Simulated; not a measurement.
# Cs2MoCl6, a composed functional: a self-consistent calculation at fixed positions

Program: an electronic-structure code (development build), plane waves with its own PAW datasets. The cell is strained, with displaced atoms. It was generated, and needn't be a real material.

## Input

Lengths are in Å, energies in eV and positions fractional. Keys for the starting density, mixing and convergence are left out.

```yaml
crystal:
  lattice:
    - [0.01826, 5.155812, 5.197803]
    - [5.228874, 0.007169, 5.208895]
    - [5.245252, 5.183282, -0.009209]
  atoms:
    - { symbol: Cs, position: [0.264247, 0.258326, 0.256252] }
    - { symbol: Cs, position: [0.721795, 0.767986, 0.746106] }
    - { symbol: Mo, position: [0.982443, 0.03331, 0.004632] }
    - { symbol: Cl, position: [0.218661, 0.741897, 0.247154] }
    - { symbol: Cl, position: [0.247438, 0.798349, 0.774276] }
    - { symbol: Cl, position: [0.758982, 0.259225, 0.755524] }
    - { symbol: Cl, position: [0.78385, 0.210113, 0.229014] }
    - { symbol: Cl, position: [0.210322, 0.245045, 0.768172] }
    - { symbol: Cl, position: [0.771073, 0.803393, 0.211033] }
kpoints:
  mp_grid: { grid: [3, 3, 3], shift: [0.0, 0.5, 0.0] }
magnetization:
  spin_polarized: false
scf:
  occupations: { method: fermi_dirac }
  lower_state_search: "off"
hamiltonian:
  pseudopotentials: { kind: paw }
  xc: { exchange: r2scan, correlation: pbe }
basis:
  ecutwfc: 500
```

## Result

- Free energy: -22854.0709 eV per cell, -2539.3412 eV per atom (its zero depends on the PAW datasets)
- Energy extrapolated to zero smearing: -22853.9006 eV per cell
- Valence electrons: 74
- k-points at the start of the run: 14
- Spin: not polarised

Electrons near each atom are the smooth valence density's integral over a sphere (radii in Å: Cs 1.40, Mo 1.40, Cl 1.28). The spheres may overlap, only waves up to 11 Å⁻¹ are summed, and the values aren't ionic charges.

| Atom | Electrons |
|---|---|
| Cs 1 | 6.69 |
| Cs 2 | 6.70 |
| Mo 3 | 12.82 |
| Cl 4 | 6.26 |
| Cl 5 | 6.29 |
| Cl 6 | 6.26 |
| Cl 7 | 6.45 |
| Cl 8 | 6.33 |
| Cl 9 | 6.33 |

Long-wave Fourier components of the smooth valence density, as the integral over the cell of the density times exp(-iG·r), in electrons:

| h k l | d, Å | Re | Im |
|---|---|---|---|
| 0 0 1 | 6.025 | 15.3 | -0.12 |
| 1 1 1 | 6.011 | 21.6 | -1.85 |
| 0 1 0 | 6.000 | 16.5 | -2.68 |
| 1 0 0 | 5.983 | 14.9 | 1.16 |
| 0 1 1 | 5.228 | 11.1 | -2.28 |
| 1 1 0 | 5.208 | 10.8 | -0.29 |
| 1 0 1 | 5.166 | 10.3 | -0.04 |
| 1 2 1 | 3.690 | 9.96 | -0.90 |
| 1 0 -1 | 3.689 | 9.21 | 3.23 |
| 1 1 2 | 3.687 | 9.46 | -0.82 |
| 0 1 -1 | 3.675 | 8.88 | -0.66 |
| 1 -1 0 | 3.662 | 8.26 | 5.68 |
| 2 1 1 | 3.660 | 8.90 | -3.53 |
| 0 1 2 | 3.155 | 5.96 | -2.09 |

This state isn't known to be the ground state.
